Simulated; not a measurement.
# P2Se7MoCs, LDA: a self-consistent calculation at fixed positions

Program: an electronic-structure code (development build), plane waves with its own PAW datasets. The cell is a known structure type with other elements put in, then strained and with its atoms displaced. It was generated, and needn't be a real material.

## Input

Lengths are in Å, energies in eV and positions fractional. Keys for the starting density, mixing and convergence are left out.

```yaml
crystal:
  lattice:
    - [4.412184, 5.037293, -0.03329]
    - [4.40882, -5.034254, 0.026165]
    - [0.986196, 0.041945, -6.948404]
  atoms:
    - { symbol: P, position: [0.946428, 0.655792, 0.582032] }
    - { symbol: P, position: [0.338768, 0.051948, 0.41613] }
    - { symbol: Se, position: [0.683779, 0.637907, 0.773982] }
    - { symbol: Se, position: [0.362266, 0.323024, 0.228346] }
    - { symbol: Se, position: [0.860491, 0.525656, 0.328357] }
    - { symbol: Se, position: [0.478369, 0.142637, 0.666248] }
    - { symbol: Se, position: [0.186098, 0.556775, 0.722471] }
    - { symbol: Se, position: [0.442233, 0.816381, 0.280529] }
    - { symbol: Se, position: [0.012522, 0.987806, 0.495403] }
    - { symbol: Mo, position: [0.496373, 0.498922, 0.504802] }
    - { symbol: Cs, position: [0.887549, 0.103666, 0.999708] }
kpoints:
  mp_grid: { grid: [3, 3, 3], shift: [0.5, 0.5, 0.5] }
magnetization:
  spin_polarized: false
scf:
  occupations: { method: fermi_dirac, width: 0.0441 }
  lower_state_search: "off"
hamiltonian:
  pseudopotentials: { kind: paw }
  xc: lda
basis:
  ecutwfc: 420
```

## Result

- Free energy: -49484.8913 eV per cell, -4498.6265 eV per atom (its zero depends on the PAW datasets)
- Energy extrapolated to zero smearing: -49484.8739 eV per cell
- Valence electrons: 145
- k-points at the start of the run: 14
- Spin: not polarised

Electrons near each atom are the smooth valence density's integral over a sphere (radii in Å: P 1.39, Se 1.40, Mo 1.40, Cs 1.40). The spheres may overlap, only waves up to 11 Å⁻¹ are summed, and the values aren't ionic charges.

| Atom | Electrons |
|---|---|
| P 1 | 5.47 |
| P 2 | 5.52 |
| Se 3 | 15.25 |
| Se 4 | 15.21 |
| Se 5 | 15.16 |
| Se 6 | 15.16 |
| Se 7 | 15.23 |
| Se 8 | 15.27 |
| Se 9 | 15.26 |
| Mo 10 | 12.70 |
| Cs 11 | 6.69 |

Long-wave Fourier components of the smooth valence density, as its integral over the cell times exp(-iG·r), in electrons:

| h k l | d, Å | Re | Im |
|---|---|---|---|
| 0 0 1 | 6.947 | -42.5 | -0.31 |
| 0 1 0 | 6.601 | -19.6 | 6.29 |
| 1 0 0 | 6.594 | -19.2 | -6.14 |
| 1 0 1 | 5.082 | -3.37 | 9.58 |
| 0 1 1 | 5.041 | -3.54 | -9.72 |
| 1 -1 0 | 5.035 | 17.5 | -13.9 |
| 0 1 -1 | 4.565 | 6.94 | 0.04 |
| 1 0 -1 | 4.531 | 8.24 | 2.34 |
| 1 1 0 | 4.366 | -7.83 | 1.14 |
| 1 -1 1 | 4.100 | -7.33 | 17.4 |
| 1 -1 -1 | 4.054 | -7.22 | 17.3 |
| 1 1 1 | 3.957 | -24.7 | -0.25 |
| 1 1 -1 | 3.482 | 10.6 | -0.32 |
| 0 0 2 | 3.474 | -30.8 | 0.53 |

This state isn't known to be the ground state.
